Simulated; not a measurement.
# Ga6Ti2Co2, r2SCAN +U: a self-consistent calculation at fixed positions

Program: an electronic-structure code (development build), plane waves with its own PAW datasets. The cell is a known structure type with other elements put in, then strained and with its atoms displaced. It was generated, and needn't be a real material.

## Input

Lengths are in Å, energies in eV and positions fractional. Keys for the starting density, mixing and convergence are left out.

```yaml
crystal:
  lattice:
    - [2.69793, -5.411444, 0.037513]
    - [0.076635, 3.51377, -4.859645]
    - [6.56357, 0.12321, -0.016381]
  atoms:
    - { symbol: Ga, position: [0.824796, 0.780427, 0.73715] }
    - { symbol: Ga, position: [0.481857, 0.041086, 0.738114] }
    - { symbol: Ga, position: [0.231324, 0.448439, 0.723543] }
    - { symbol: Ga, position: [0.174076, 0.218328, 0.26249] }
    - { symbol: Ga, position: [0.511889, 0.947697, 0.27076] }
    - { symbol: Ga, position: [0.781336, 0.56318, 0.268297] }
    - { symbol: Ti, position: [0.702883, 0.842379, 0.436173] }
    - { symbol: Ti, position: [0.298761, 0.144793, 0.558874] }
    - { symbol: Co, position: [0.282111, 0.646242, 0.069352] }
    - { symbol: Co, position: [0.706353, 0.352523, 0.941051] }
kpoints:
  mp_grid: { grid: [4, 4, 3], shift: [0.5, 0.0, 0.5] }
magnetization:
  spin_polarized: false
scf:
  occupations: { method: fermi_dirac }
  lower_state_search: "off"
hamiltonian:
  pseudopotentials: { kind: paw }
  xc: r2scan
  hubbard:
    projectors: all-electron-ortho-atomic
    sites:
      - { species: Co, l: d, u: 7.37, j: 0.5 }
      - { species: Ti, l: d, u: 3.15, j: 0.92 }
basis:
  ecutwfc: 500
```

## Result

- Free energy: -37990.0204 eV per cell, -3799.0020 eV per atom (its zero depends on the PAW datasets)
- Energy extrapolated to zero smearing: -37989.9277 eV per cell
- Valence electrons: 136
- k-points at the start of the run: 24
- Spin: not polarised

Electrons near each atom are the smooth valence density's integral over a sphere (radii in Å: Ga 1.40, Ti 1.40, Co 1.39). The spheres may overlap, only waves up to 11 Å⁻¹ are summed, and the values aren't ionic charges.

| Atom | Electrons |
|---|---|
| Ga 1 | 12.32 |
| Ga 2 | 12.31 |
| Ga 3 | 12.31 |
| Ga 4 | 12.31 |
| Ga 5 | 12.35 |
| Ga 6 | 12.37 |
| Ti 7 | 11.73 |
| Ti 8 | 11.61 |
| Co 9 | 16.52 |
| Co 10 | 16.51 |

Eigenvalues of the Hubbard occupation matrices (for one spin):

- Ti 7 3d: 0.17 0.19 0.20 0.53 0.55
- Ti 8 3d: 0.16 0.18 0.19 0.53 0.55
- Co 9 3d: 0.16 0.90 0.94 0.96 0.98
- Co 10 3d: 0.15 0.90 0.94 0.96 0.98

Long-wave Fourier components of the smooth valence density, as its integral over the cell times exp(-iG·r), in electrons:

| h k l | d, Å | Re | Im |
|---|---|---|---|
| 0 0 1 | 5.606 | 2.06 | -1.25 |
| 1 -1 0 | 5.079 | -1.87 | -0.85 |
| 1 0 1 | 4.920 | -0.51 | -0.38 |
| 0 1 0 | 4.831 | -2.03 | 1.92 |
| 0 1 1 | 4.445 | -18.4 | -0.24 |
| 1 0 0 | 4.401 | -20.7 | -0.73 |
| 1 -1 1 | 4.365 | -20.1 | -0.77 |
| 1 -1 -1 | 3.358 | -31.3 | -1.29 |
| 1 0 2 | 3.251 | -32.2 | -0.47 |
| 0 1 -1 | 3.183 | -28.8 | -1.32 |
| 2 -1 1 | 3.021 | 13.9 | 0.62 |
| 1 -2 0 | 2.993 | 14.6 | -0.13 |
| 1 1 1 | 2.938 | 13.6 | 1.52 |
| 0 1 2 | 2.863 | -2.30 | 0.20 |

This state isn't known to be the ground state.
